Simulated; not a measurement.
# Mn2CrBr4, BLYP: a self-consistent calculation at fixed positions

Program: an electronic-structure code (development build), plane waves with its own PAW datasets. The cell is a known structure type with other elements put in, at an estimated volume. It was generated, and needn't be a real material.

## Input

Lengths are in Å, energies in eV and positions fractional. Keys for the starting density, mixing and convergence are left out.

```yaml
crystal:
  lattice:
    - [0.0, 4.710955, 0.0]
    - [4.710955, 0.0, 0.0]
    - [2.355477, 2.355477, -7.223555]
  atoms:
    - { symbol: Mn, position: [0.362, 0.362, 0.276] }
    - { symbol: Mn, position: [0.638, 0.638, 0.724] }
    - { symbol: Cr, position: [0.0, 0.0, 0.0] }
    - { symbol: Br, position: [0.6544, 0.1544, 0.6912] }
    - { symbol: Br, position: [0.1544, 0.6544, 0.6912] }
    - { symbol: Br, position: [0.3456, 0.8456, 0.3088] }
    - { symbol: Br, position: [0.8456, 0.3456, 0.3088] }
kpoints:
  mp_grid: { grid: [4, 4, 3], shift: [0.0, 0.0, 0.0] }
magnetization:
  spin_polarized: false
scf:
  occupations: { method: fermi_dirac, width: 0.0412 }
  lower_state_search: "off"
hamiltonian:
  pseudopotentials: { kind: paw }
  xc: blyp
basis:
  ecutwfc: 420
```

## Result

- Free energy: -22367.6174 eV per cell, -3195.3739 eV per atom (its zero depends on the PAW datasets)
- Energy extrapolated to zero smearing: -22367.5535 eV per cell
- Valence electrons: 72
- k-points at the start of the run: 17
- Spin: not polarised

Electrons near each atom are the smooth valence density's integral over a sphere (radii in Å: Mn 1.40, Cr 1.40, Br 1.40). The spheres may overlap, only waves up to 11 Å⁻¹ are summed, and the values aren't ionic charges.

| Atom | Electrons |
|---|---|
| Mn 1 | 14.58 |
| Mn 2 | 14.58 |
| Cr 3 | 12.58 |
| Br 4 | 6.26 |
| Br 5 | 6.26 |
| Br 6 | 6.26 |
| Br 7 | 6.26 |

Long-wave Fourier components of the smooth valence density, as its integral over the cell times exp(-iG·r), in electrons:

| h k l | d, Å | Re | Im |
|---|---|---|---|
| 0 0 1 | 7.224 | -0.32 | 0.00 |
| 0 1 0 | 4.479 | -4.85 | 0.00 |
| 0 1 1 | 4.479 | -4.85 | 0.00 |
| 1 0 0 | 4.479 | -4.85 | 0.00 |
| 1 0 1 | 4.479 | -4.85 | 0.00 |
| 0 0 2 | 3.612 | -22.6 | 0.00 |
| 0 1 2 | 3.368 | 29.0 | 0.00 |
| 0 1 -1 | 3.368 | 29.0 | 0.00 |
| 1 0 2 | 3.368 | 29.0 | 0.00 |
| 1 0 -1 | 3.368 | 29.0 | 0.00 |
| 1 1 1 | 3.331 | 18.5 | 0.00 |
| 1 -1 0 | 3.331 | 18.5 | 0.00 |
| 1 1 0 | 3.025 | 10.1 | 0.00 |
| 1 1 2 | 3.025 | 10.1 | 0.00 |

This state isn't known to be the ground state.
